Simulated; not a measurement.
# La10Te10, r2SCAN: a self-consistent calculation at fixed positions

Program: an electronic-structure code (development build), plane waves with its own PAW datasets. The cell is a slab in vacuum. It was generated, and needn't be a real material.

## Input

Lengths are in Å, energies in eV and positions fractional. Keys for the starting density, mixing and convergence are left out.

```yaml
crystal:
  lattice:
    - [4.846915, 0.0, 0.0]
    - [2.421468, 4.28692, 0.0]
    - [0.0, 0.0, 54.78582271]
  atoms:
    - { symbol: La, position: [0.050245, 0.120503, 0.15514963] }
    - { symbol: La, position: [0.470083, 0.45813, 0.23209896] }
    - { symbol: La, position: [0.728341, 0.78226, 0.30497593] }
    - { symbol: La, position: [0.025026, 0.198322, 0.37348108] }
    - { symbol: La, position: [0.429539, 0.464022, 0.44142953] }
    - { symbol: La, position: [0.743861, 0.826902, 0.51926168] }
    - { symbol: La, position: [0.068882, 0.142916, 0.58611418] }
    - { symbol: La, position: [0.308117, 0.570938, 0.65768669] }
    - { symbol: La, position: [0.656705, 0.835846, 0.73517618] }
    - { symbol: La, position: [0.068632, 0.244128, 0.7999994] }
    - { symbol: Te, position: [0.760767, 0.813782, 0.18820797] }
    - { symbol: Te, position: [0.042091, 0.136138, 0.26755771] }
    - { symbol: Te, position: [0.368639, 0.441269, 0.33607572] }
    - { symbol: Te, position: [0.697543, 0.843883, 0.40341327] }
    - { symbol: Te, position: [0.09984, 0.075143, 0.4798307] }
    - { symbol: Te, position: [0.399686, 0.452159, 0.55158785] }
    - { symbol: Te, position: [0.708173, 0.846681, 0.62627364] }
    - { symbol: Te, position: [0.065292, 0.166256, 0.69509205] }
    - { symbol: Te, position: [0.405438, 0.533748, 0.77275792] }
    - { symbol: Te, position: [0.700088, 0.892312, 0.84485037] }
kpoints:
  mp_grid: { grid: [4, 4, 1], shift: [0.0, 0.0, 0.0] }
magnetization:
  spin_polarized: false
scf:
  occupations: { method: fermi_dirac, width: 0.0554 }
  lower_state_search: "off"
hamiltonian:
  pseudopotentials: { kind: paw }
  xc: r2scan
efield:
  axis: 3
  dipole_correction: true
basis:
  ecutwfc: 500
```

## Result

- Free energy: -132622.6725 eV per cell, -6631.1336 eV per atom (its zero depends on the PAW datasets)
- Energy extrapolated to zero smearing: -132622.5610 eV per cell
- Valence electrons: 270
- k-points at the start of the run: 10
- Spin: not polarised

Electrons near each atom are the smooth valence density's integral over a sphere (radii in Å: La 1.40, Te 1.40). The spheres may overlap, only waves up to 11 Å⁻¹ are summed, and the values aren't ionic charges.

| Atom | Electrons |
|---|---|
| La 1 | 8.07 |
| La 2 | 8.08 |
| La 3 | 8.10 |
| La 4 | 8.13 |
| La 5 | 8.07 |
| La 6 | 8.09 |
| La 7 | 8.09 |
| La 8 | 8.11 |
| La 9 | 8.09 |
| La 10 | 8.07 |
| Te 11 | 14.13 |
| Te 12 | 14.17 |
| Te 13 | 14.21 |
| Te 14 | 14.19 |
| Te 15 | 14.14 |
| Te 16 | 14.19 |
| Te 17 | 14.19 |
| Te 18 | 14.15 |
| Te 19 | 14.25 |
| Te 20 | 13.92 |

Long-wave Fourier components of the smooth valence density, as its integral over the cell times exp(-iG·r), in electrons:

| h k l | d, Å | Re | Im |
|---|---|---|---|
| 0 0 1 | 54.786 | -91.5 | 0.47 |
| 0 0 2 | 27.393 | -57.5 | 3.74 |
| 0 0 3 | 18.262 | -16.6 | 0.30 |
| 0 0 4 | 13.697 | 4.35 | -5.09 |
| 0 0 5 | 10.957 | 21.5 | 3.59 |
| 0 0 6 | 9.131 | 19.6 | -0.90 |
| 0 0 7 | 7.827 | 1.64 | 0.21 |
| 0 0 8 | 6.848 | -7.21 | -10.7 |
| 0 0 9 | 6.087 | -10.4 | 7.79 |
| 0 0 10 | 5.479 | -10.6 | 14.8 |
| 0 0 11 | 4.981 | 0.43 | -0.39 |
| 0 0 12 | 4.566 | 3.84 | -10.6 |
| 0 1 0 | 4.287 | 18.0 | 3.56 |
| 0 1 1 | 4.274 | -5.95 | 3.15 |

This state isn't known to be the ground state.
